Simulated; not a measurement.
# RbCd4P3, a composed functional: a self-consistent calculation at fixed positions

Program: an electronic-structure code (development build), plane waves with its own PAW datasets. The cell is a known structure type with other elements put in, at an estimated volume, with no exact symmetry. It was generated, and needn't be a real material.

## Input

Lengths are in Å, energies in eV and positions fractional. Keys for the starting density, mixing and convergence are left out.

```yaml
crystal:
  lattice:
    - [4.34857801, -0.00208553, 0.00852366]
    - [-0.00208553, 4.33310224, -0.00083362]
    - [0.02114242, -0.00206876, 10.74373172]
  atoms:
    - { symbol: Rb, position: [0.998076, 0.948097, 0.513887] }
    - { symbol: Cd, position: [0.050846, 0.603082, 0.152027] }
    - { symbol: Cd, position: [0.511147, 0.001939, 0.159186] }
    - { symbol: Cd, position: [0.9962, 0.456088, 0.845794] }
    - { symbol: Cd, position: [0.517195, 0.966929, 0.843833] }
    - { symbol: P, position: [0.432804, 0.506513, 0.325486] }
    - { symbol: P, position: [0.505226, 0.540623, 0.71987] }
    - { symbol: P, position: [0.027972, 0.037498, 0.00307] }
kpoints:
  mp_grid: { grid: [4, 4, 2], shift: [0.0, 0.0, 0.5] }
magnetization:
  spin_polarized: false
scf:
  occupations: { method: gaussian, width: 0.0302 }
  lower_state_search: "off"
hamiltonian:
  pseudopotentials: { kind: paw }
  xc: { exchange: rpw86, correlation: lyp }
basis:
  ecutwfc: 420
```

## Result

- Free energy: -38805.5295 eV per cell, -4850.6912 eV per atom (its zero depends on the PAW datasets)
- Energy extrapolated to zero smearing: -38805.5295 eV per cell
- Valence electrons: 104
- k-points at the start of the run: 16
- Spin: not polarised

Electrons near each atom are the smooth valence density's integral over a sphere (radii in Å: Rb 1.40, Cd 1.40, P 1.39). The spheres may overlap, only waves up to 11 Å⁻¹ are summed, and the values aren't ionic charges.

| Atom | Electrons |
|---|---|
| Rb 1 | 7.43 |
| Cd 2 | 18.88 |
| Cd 3 | 18.79 |
| Cd 4 | 18.89 |
| Cd 5 | 18.94 |
| P 6 | 4.30 |
| P 7 | 4.64 |
| P 8 | 4.66 |

Long-wave Fourier components of the smooth valence density, as its integral over the cell times exp(-iG·r), in electrons:

| h k l | d, Å | Re | Im |
|---|---|---|---|
| 0 0 1 | 10.744 | 36.4 | 0.96 |
| 0 0 2 | 5.372 | -21.3 | 0.50 |
| 1 0 0 | 4.349 | 2.16 | -3.51 |
| 0 1 0 | 4.333 | 5.87 | 10.6 |
| 1 0 1 | 4.036 | -6.52 | -0.28 |
| 1 0 -1 | 4.025 | 5.54 | -2.04 |
| 0 1 -1 | 4.019 | -6.85 | 4.54 |
| 0 1 1 | 4.018 | 8.37 | -0.42 |
| 0 0 3 | 3.581 | -56.7 | -0.31 |
| 1 0 2 | 3.386 | 7.83 | -0.86 |
| 1 0 -2 | 3.373 | 16.4 | 1.83 |
| 0 1 -2 | 3.373 | -1.77 | 1.90 |
| 0 1 2 | 3.372 | 16.9 | -6.26 |
| 1 -1 0 | 3.071 | -43.2 | 4.14 |

This state isn't known to be the ground state.
